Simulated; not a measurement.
# H2Ni2Y2, r2SCAN: a self-consistent calculation at fixed positions

Program: an electronic-structure code (development build), plane waves with its own PAW datasets. The cell is a known structure type with other elements put in, at an estimated volume. It was generated, and needn't be a real material.

## Input

Lengths are in Å, energies in eV and positions fractional. Keys for the starting density, mixing and convergence are left out.

```yaml
crystal:
  lattice:
    - [3.684134, 0.0, 0.0]
    - [1.842067, -5.642185, 0.0]
    - [0.0, 0.0, -4.445689]
  atoms:
    - { symbol: H, position: [0.2152, 0.5696, 0.75] }
    - { symbol: H, position: [0.7848, 0.4304, 0.25] }
    - { symbol: Ni, position: [0.571, 0.858, 0.75] }
    - { symbol: Ni, position: [0.429, 0.142, 0.25] }
    - { symbol: "Y", position: [0.86, 0.28, 0.75] }
    - { symbol: "Y", position: [0.14, 0.72, 0.25] }
kpoints:
  mp_grid: { grid: [5, 3, 4], shift: [0.0, 0.5, 0.0] }
magnetization:
  spin_polarized: false
scf:
  occupations: { method: fermi_dirac }
  lower_state_search: "off"
hamiltonian:
  pseudopotentials: { kind: paw }
  xc: r2scan
basis:
  ecutwfc: 500
```

## Result

- Free energy: -19443.8836 eV per cell, -3240.6473 eV per atom (its zero depends on the PAW datasets)
- Energy extrapolated to zero smearing: -19443.8388 eV per cell
- Valence electrons: 60
- k-points at the start of the run: 24
- Spin: not polarised

Electrons near each atom are the smooth valence density's integral over a sphere (radii in Å: H 0.66, Ni 1.38, Y 1.40). The spheres may overlap, only waves up to 11 Å⁻¹ are summed, and the values aren't ionic charges.

| Atom | Electrons |
|---|---|
| H 1 | 0.63 |
| H 2 | 0.63 |
| Ni 3 | 17.44 |
| Ni 4 | 17.44 |
| Y 5 | 8.83 |
| Y 6 | 8.83 |

Long-wave Fourier components of the smooth valence density, as its integral over the cell times exp(-iG·r), in electrons:

| h k l | d, Å | Re | Im |
|---|---|---|---|
| 0 1 0 | 5.642 | 16.0 | 0.00 |
| 1 0 0 | 3.502 | -18.3 | 0.00 |
| 1 1 0 | 3.502 | -18.3 | 0.00 |
| 0 1 1 | 3.492 | -11.3 | 0.00 |
| 0 1 -1 | 3.492 | 11.3 | 0.00 |
| 0 2 0 | 2.821 | -13.7 | 0.00 |
| 1 0 1 | 2.751 | -17.2 | 0.00 |
| 1 0 -1 | 2.751 | 17.2 | 0.00 |
| 1 1 1 | 2.751 | 17.2 | 0.00 |
| 1 1 -1 | 2.751 | -17.2 | 0.00 |
| 1 2 0 | 2.632 | -14.4 | 0.00 |
| 1 -1 0 | 2.632 | -14.4 | 0.00 |
| 0 2 1 | 2.382 | -25.3 | 0.00 |
| 0 2 -1 | 2.382 | 25.3 | 0.00 |

This state isn't known to be the ground state.
